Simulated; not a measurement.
# Co2O4H4, r2SCAN: a self-consistent calculation at fixed positions

Program: an electronic-structure code (development build), plane waves with its own PAW datasets. The cell is a known structure type with other elements put in, at an estimated volume. It was generated, and needn't be a real material.

## Input

Lengths are in Å, energies in eV and positions fractional. Keys for the starting density, mixing and convergence are left out.

```yaml
crystal:
  lattice:
    - [0.0, 5.23081165, 0.0]
    - [-1.5100061, 2.61540583, 4.58096226]
    - [1.5100061, 2.61540583, 4.58096226]
  atoms:
    - { symbol: Co, position: [0.0, 0.0, 0.0], spin: 3.0 }
    - { symbol: Co, position: [0.5, 0.5, 0.5], spin: 3.0 }
    - { symbol: O, position: [0.22255, 0.11085, 0.11075] }
    - { symbol: O, position: [0.72255, 0.61085, 0.61075] }
    - { symbol: O, position: [0.27745, 0.38915, 0.38925] }
    - { symbol: O, position: [0.77745, 0.88915, 0.88925] }
    - { symbol: H, position: [0.1182, 0.2152, 0.2151] }
    - { symbol: H, position: [0.6182, 0.7152, 0.7151] }
    - { symbol: H, position: [0.3818, 0.2848, 0.2849] }
    - { symbol: H, position: [0.8818, 0.7848, 0.7849] }
kpoints:
  mp_grid: { grid: [4, 6, 6], shift: [0.0, 0.0, 0.0] }
magnetization:
  spin_polarized: true
scf:
  occupations: { method: methfessel_paxton, width: 0.1393 }
hamiltonian:
  pseudopotentials: { kind: paw }
  xc: r2scan
basis:
  ecutwfc: 500
```

## Result

- Free energy: -12600.9169 eV per cell, -1260.0917 eV per atom (its zero depends on the PAW datasets)
- Energy extrapolated to zero smearing: -12600.9169 eV per cell
- Valence electrons: 62
- k-points at the start of the run: 76
- Spin: collinear
- Total spin moment of the cell: about 6.0 μB

Electrons near each atom are the smooth valence density's integral over a sphere (radii in Å: Co 1.39, O 0.95, H 0.66). The spheres may overlap, only waves up to 11 Å⁻¹ are summed, and the values aren't ionic charges. The spin moments are the program's own, from other spheres that don't overlap.

| Atom | Electrons | Spin moment, μB |
|---|---|---|
| Co 1 | 16.91 | 2.56 |
| Co 2 | 16.91 | 2.56 |
| O 3 | 5.97 | 0.06 |
| O 4 | 5.97 | 0.06 |
| O 5 | 5.97 | 0.06 |
| O 6 | 5.97 | 0.06 |
| H 7 | 1.09 | 0.00 |
| H 8 | 1.09 | 0.00 |
| H 9 | 1.09 | 0.00 |
| H 10 | 1.09 | 0.00 |

Long-wave Fourier components of the smooth valence density, as its integral over the cell times exp(-iG·r), in electrons:

| h k l | d, Å | Re | Im |
|---|---|---|---|
| 0 1 1 | 4.581 | 30.4 | 0.00 |
| 1 0 1 | 2.615 | 14.2 | 0.00 |
| 1 1 0 | 2.615 | 14.3 | 0.00 |
| 2 1 1 | 2.615 | 14.2 | 0.00 |
| 0 2 2 | 2.291 | 8.39 | 0.00 |
| 1 1 2 | 2.271 | 7.82 | 0.00 |
| 1 2 1 | 2.271 | 7.98 | 0.00 |
| 1 0 -1 | 2.271 | 33.5 | 0.00 |
| 1 -1 0 | 2.271 | 33.5 | 0.00 |
| 2 2 2 | 2.271 | 33.5 | 0.00 |
| 2 0 0 | 2.271 | 7.82 | 0.00 |
| 1 2 3 | 1.723 | 18.8 | 0.00 |
| 1 3 2 | 1.723 | 19.1 | 0.00 |
| 1 -2 -1 | 1.723 | 23.2 | 0.00 |

This state isn't known to be the ground state.
